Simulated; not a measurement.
# N2Ca3B, r2SCAN: a self-consistent calculation at fixed positions

Program: an electronic-structure code (development build), plane waves with its own PAW datasets. The cell is a crystal's, with a point defect. It was generated, and needn't be a real material.

## Input

Lengths are in Å, energies in eV and positions fractional. Keys for the starting density, mixing and convergence are left out.

```yaml
crystal:
  lattice:
    - [3.556049, -0.208303, -0.146937]
    - [-0.208303, 3.555198, 0.064885]
    - [-0.340024, 0.150149, 8.174919]
  atoms:
    - { symbol: "N", position: [0.005414, 0.023663, 0.641817] }
    - { symbol: Ca, position: [0.462883, 0.438399, 0.276199] }
    - { symbol: Ca, position: [0.519238, 0.510711, 0.714258] }
    - { symbol: "N", position: [0.468935, 0.525603, 0.996962] }
    - { symbol: Ca, position: [0.033601, 0.00367, 0.008418] }
    - { symbol: B, position: [0.981066, 0.967457, 0.497047] }
kpoints:
  mp_grid: { grid: [5, 5, 3], shift: [0.0, 0.0, 0.0] }
magnetization:
  spin_polarized: false
scf:
  occupations: { method: fermi_dirac }
  lower_state_search: "off"
hamiltonian:
  pseudopotentials: { kind: paw }
  xc: r2scan
total_charge: 1
basis:
  ecutwfc: 500
```

## Result

- Free energy: -6403.4055 eV per cell, -1067.2343 eV per atom (its zero depends on the PAW datasets)
- Energy extrapolated to zero smearing: -6403.3978 eV per cell
- Valence electrons: 42
- k-points at the start of the run: 38
- Spin: not polarised

Electrons near each atom are the smooth valence density's integral over a sphere (radii in Å: N 1.02, Ca 1.40, B 1.15). The spheres may overlap, only waves up to 11 Å⁻¹ are summed, and the values aren't ionic charges.

| Atom | Electrons |
|---|---|
| N 1 | 5.22 |
| Ca 2 | 8.46 |
| Ca 3 | 8.47 |
| N 4 | 4.73 |
| Ca 5 | 8.57 |
| B 6 | 3.89 |

Long-wave Fourier components of the smooth valence density, as its integral over the cell times exp(-iG·r), in electrons:

| h k l | d, Å | Re | Im |
|---|---|---|---|
| 0 0 1 | 8.151 | 4.79 | 3.26 |
| 0 0 2 | 4.076 | -0.27 | -5.35 |
| 0 1 0 | 3.536 | -4.29 | -1.66 |
| 1 0 0 | 3.529 | -4.60 | -2.72 |
| 1 0 -1 | 3.337 | 2.44 | -4.54 |
| 0 1 1 | 3.279 | -1.62 | 2.86 |
| 0 1 -1 | 3.209 | 2.72 | -1.25 |
| 1 0 1 | 3.148 | -1.43 | 0.35 |
| 1 0 -2 | 2.780 | 11.5 | 2.09 |
| 0 0 3 | 2.717 | 16.0 | 1.07 |
| 0 1 2 | 2.711 | 11.8 | -0.69 |
| 1 -1 0 | 2.655 | 22.3 | -0.61 |
| 0 1 -2 | 2.633 | 11.0 | 4.98 |
| 1 -1 -1 | 2.587 | 3.66 | -1.84 |

This state isn't known to be the ground state.
